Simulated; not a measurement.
# NiF6Pd, r2SCAN: a self-consistent calculation at fixed positions

Program: an electronic-structure code (development build), plane waves with its own PAW datasets. The cell is a known structure type with other elements put in, at an estimated volume. It was generated, and needn't be a real material.

## Input

Lengths are in Å, energies in eV and positions fractional. Keys for the starting density, mixing and convergence are left out.

```yaml
crystal:
  lattice:
    - [4.946234, 0.0, 0.0]
    - [-2.473117, 4.283569, 0.0]
    - [-2.473117, 1.427856, 4.575016]
  atoms:
    - { symbol: Ni, position: [0.5, 0.5, 0.5] }
    - { symbol: F, position: [0.242, 0.118, 0.751] }
    - { symbol: F, position: [0.882, 0.373, 0.751] }
    - { symbol: F, position: [0.627, 0.758, 0.751] }
    - { symbol: F, position: [0.758, 0.882, 0.249] }
    - { symbol: F, position: [0.118, 0.627, 0.249] }
    - { symbol: F, position: [0.373, 0.242, 0.249] }
    - { symbol: Pd, position: [0.0, 0.0, 0.0] }
kpoints:
  mp_grid: { grid: [5, 5, 4], shift: [0.0, 0.0, 0.5] }
magnetization:
  spin_polarized: false
scf:
  occupations: { method: cold, width: 0.0584 }
  lower_state_search: "off"
hamiltonian:
  pseudopotentials: { kind: paw }
  xc: r2scan
basis:
  ecutwfc: 500
```

## Result

- Free energy: -17684.8267 eV per cell, -2210.6033 eV per atom (its zero depends on the PAW datasets)
- Energy extrapolated to zero smearing: -17684.8257 eV per cell
- Valence electrons: 78
- k-points at the start of the run: 50
- Spin: not polarised

Electrons near each atom are the smooth valence density's integral over a sphere (radii in Å: Ni 1.38, F 0.96, Pd 1.40). The spheres may overlap, only waves up to 11 Å⁻¹ are summed, and the values aren't ionic charges.

| Atom | Electrons |
|---|---|
| Ni 1 | 17.77 |
| F 2 | 6.74 |
| F 3 | 6.74 |
| F 4 | 6.74 |
| F 5 | 6.74 |
| F 6 | 6.74 |
| F 7 | 6.74 |
| Pd 8 | 18.16 |

Long-wave Fourier components of the smooth valence density, as its integral over the cell times exp(-iG·r), in electrons:

| h k l | d, Å | Re | Im |
|---|---|---|---|
| 0 0 1 | 4.575 | -0.87 | 0.00 |
| 0 1 0 | 4.089 | -0.22 | 0.00 |
| 1 0 0 | 4.089 | -0.22 | 0.00 |
| 1 -1 -1 | 4.089 | -0.22 | 0.00 |
| 0 1 1 | 3.634 | 31.8 | 0.00 |
| 1 0 -1 | 3.634 | 31.8 | 0.00 |
| 1 -1 0 | 3.634 | 31.8 | 0.00 |
| 0 1 -1 | 2.678 | 18.9 | 0.00 |
| 1 0 1 | 2.678 | 18.9 | 0.00 |
| 1 -1 -2 | 2.678 | 18.9 | 0.00 |
| 1 1 0 | 2.473 | 8.05 | 0.00 |
| 1 -2 -1 | 2.473 | 8.05 | 0.00 |
| 2 -1 -1 | 2.473 | 8.05 | 0.00 |
| 0 1 2 | 2.311 | -3.48 | 0.00 |

This state isn't known to be the ground state.
